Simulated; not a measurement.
# Ge4Se4, a composed functional: a self-consistent calculation at fixed positions

Program: an electronic-structure code (development build), plane waves with its own PAW datasets. The cell is strained, with displaced atoms. It was generated, and needn't be a real material.

## Input

Lengths are in Å, energies in eV and positions fractional. Keys for the starting density, mixing and convergence are left out.

```yaml
crystal:
  lattice:
    - [4.506054, -0.009748, 0.051071]
    - [-0.023972, 10.801165, 0.034585]
    - [0.044687, 0.012306, 3.85503]
  atoms:
    - { symbol: Ge, position: [0.128014, 0.114211, 0.185115] }
    - { symbol: Ge, position: [0.915335, 0.889936, 0.754508] }
    - { symbol: Ge, position: [0.647273, 0.391925, 0.713128] }
    - { symbol: Ge, position: [0.407219, 0.617371, 0.279611] }
    - { symbol: Se, position: [0.530987, 0.84282, 0.269916] }
    - { symbol: Se, position: [0.521, 0.14262, 0.76324] }
    - { symbol: Se, position: [0.021082, 0.654446, 0.729702] }
    - { symbol: Se, position: [0.966559, 0.359251, 0.237435] }
kpoints:
  mp_grid: { grid: [4, 2, 5], shift: [0.0, 0.5, 0.5] }
magnetization:
  spin_polarized: false
scf:
  occupations: { method: fermi_dirac }
  lower_state_search: "off"
hamiltonian:
  pseudopotentials: { kind: paw }
  xc:
    exchange: { pbe: { weight: 1.0, kappa: 1.219, mu: 0.1288 } }
    correlation: pbesol
basis:
  ecutwfc: 420
```

## Result

- Free energy: -38746.8155 eV per cell, -4843.3519 eV per atom (its zero depends on the PAW datasets)
- Energy extrapolated to zero smearing: -38746.8127 eV per cell
- Valence electrons: 120
- k-points at the start of the run: 20
- Spin: not polarised

Electrons near each atom are the smooth valence density's integral over a sphere (radii in Å: Ge 1.40, Se 1.40). The spheres may overlap, only waves up to 11 Å⁻¹ are summed, and the values aren't ionic charges.

| Atom | Electrons |
|---|---|
| Ge 1 | 12.60 |
| Ge 2 | 12.62 |
| Ge 3 | 12.76 |
| Ge 4 | 12.68 |
| Se 5 | 15.00 |
| Se 6 | 14.96 |
| Se 7 | 14.99 |
| Se 8 | 15.09 |

Long-wave Fourier components of the smooth valence density, as its integral over the cell times exp(-iG·r), in electrons:

| h k l | d, Å | Re | Im |
|---|---|---|---|
| 0 1 0 | 10.801 | -0.30 | 1.95 |
| 0 2 0 | 5.401 | -8.67 | -0.44 |
| 1 0 0 | 4.505 | 1.25 | 5.70 |
| 1 -1 0 | 4.165 | -8.21 | -1.64 |
| 1 1 0 | 4.151 | -1.10 | -3.14 |
| 0 0 1 | 3.854 | -1.01 | 0.74 |
| 0 1 1 | 3.638 | 7.27 | -4.09 |
| 0 1 -1 | 3.623 | 6.20 | -8.70 |
| 0 3 0 | 3.600 | -0.15 | -6.59 |
| 1 -2 0 | 3.467 | 31.7 | -5.32 |
| 1 2 0 | 3.452 | -29.5 | 5.27 |
| 0 2 1 | 3.147 | 5.44 | -2.16 |
| 0 2 -1 | 3.128 | -4.16 | -5.78 |
| 1 0 1 | 2.962 | -13.7 | 1.13 |

This state isn't known to be the ground state.
